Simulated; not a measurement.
# Se4Ge4, RPBE: a self-consistent calculation at fixed positions

Program: an electronic-structure code (development build), plane waves with its own PAW datasets. The cell is a known structure type with other elements put in, at an estimated volume, with no exact symmetry. It was generated, and needn't be a real material.

## Input

Lengths are in Å, energies in eV and positions fractional. Keys for the starting density, mixing and convergence are left out.

```yaml
crystal:
  lattice:
    - [11.17039419, -0.06553147, -0.34444428]
    - [-0.02279674, 3.83322593, 0.03317205]
    - [-0.14128155, 0.03911256, 4.41091419]
  atoms:
    - { symbol: Se, position: [0.848945, 0.219614, 0.486128] }
    - { symbol: Se, position: [0.647029, 0.750231, 0.981618] }
    - { symbol: Se, position: [0.353937, 0.256009, 0.011639] }
    - { symbol: Se, position: [0.155683, 0.743537, 0.492406] }
    - { symbol: Ge, position: [0.126961, 0.244735, 0.12986] }
    - { symbol: Ge, position: [0.388264, 0.746961, 0.6364] }
    - { symbol: Ge, position: [0.625252, 0.245206, 0.383452] }
    - { symbol: Ge, position: [0.880818, 0.759053, 0.871522] }
kpoints:
  mp_grid: { grid: [2, 5, 4], shift: [0.0, 0.0, 0.5] }
magnetization:
  spin_polarized: false
scf:
  occupations: { method: fermi_dirac }
  lower_state_search: "off"
hamiltonian:
  pseudopotentials: { kind: paw }
  xc: rpbe
basis:
  ecutwfc: 420
```

## Result

- Free energy: -39104.6632 eV per cell, -4888.0829 eV per atom (its zero depends on the PAW datasets)
- Energy extrapolated to zero smearing: -39104.6594 eV per cell
- Valence electrons: 120
- k-points at the start of the run: 20
- Spin: not polarised

Electrons near each atom are the smooth valence density's integral over a sphere (radii in Å: Se 1.40, Ge 1.40). The spheres may overlap, only waves up to 11 Å⁻¹ are summed, and the values aren't ionic charges.

| Atom | Electrons |
|---|---|
| Se 1 | 15.08 |
| Se 2 | 15.02 |
| Se 3 | 15.06 |
| Se 4 | 15.07 |
| Ge 5 | 12.70 |
| Ge 6 | 12.63 |
| Ge 7 | 12.65 |
| Ge 8 | 12.63 |

Long-wave Fourier components of the smooth valence density, as its integral over the cell times exp(-iG·r), in electrons:

| h k l | d, Å | Re | Im |
|---|---|---|---|
| 1 0 0 | 11.153 | -1.60 | 0.17 |
| 2 0 0 | 5.577 | -14.7 | 0.11 |
| 0 0 1 | 4.404 | -0.26 | -0.30 |
| 1 0 -1 | 4.187 | -5.56 | 1.12 |
| 1 0 1 | 4.011 | -9.54 | -3.34 |
| 0 1 0 | 3.833 | 2.49 | 0.20 |
| 3 0 0 | 3.718 | -2.42 | 0.21 |
| 1 -1 0 | 3.637 | 1.92 | 3.55 |
| 1 1 0 | 3.612 | 1.91 | 2.79 |
| 2 0 -1 | 3.567 | 28.5 | -1.55 |
| 2 0 1 | 3.355 | -25.3 | 3.28 |
| 2 -1 0 | 3.175 | -3.69 | -0.05 |
| 2 1 0 | 3.143 | 2.80 | 3.56 |
| 3 0 -1 | 2.933 | 23.7 | -1.80 |

This state isn't known to be the ground state.
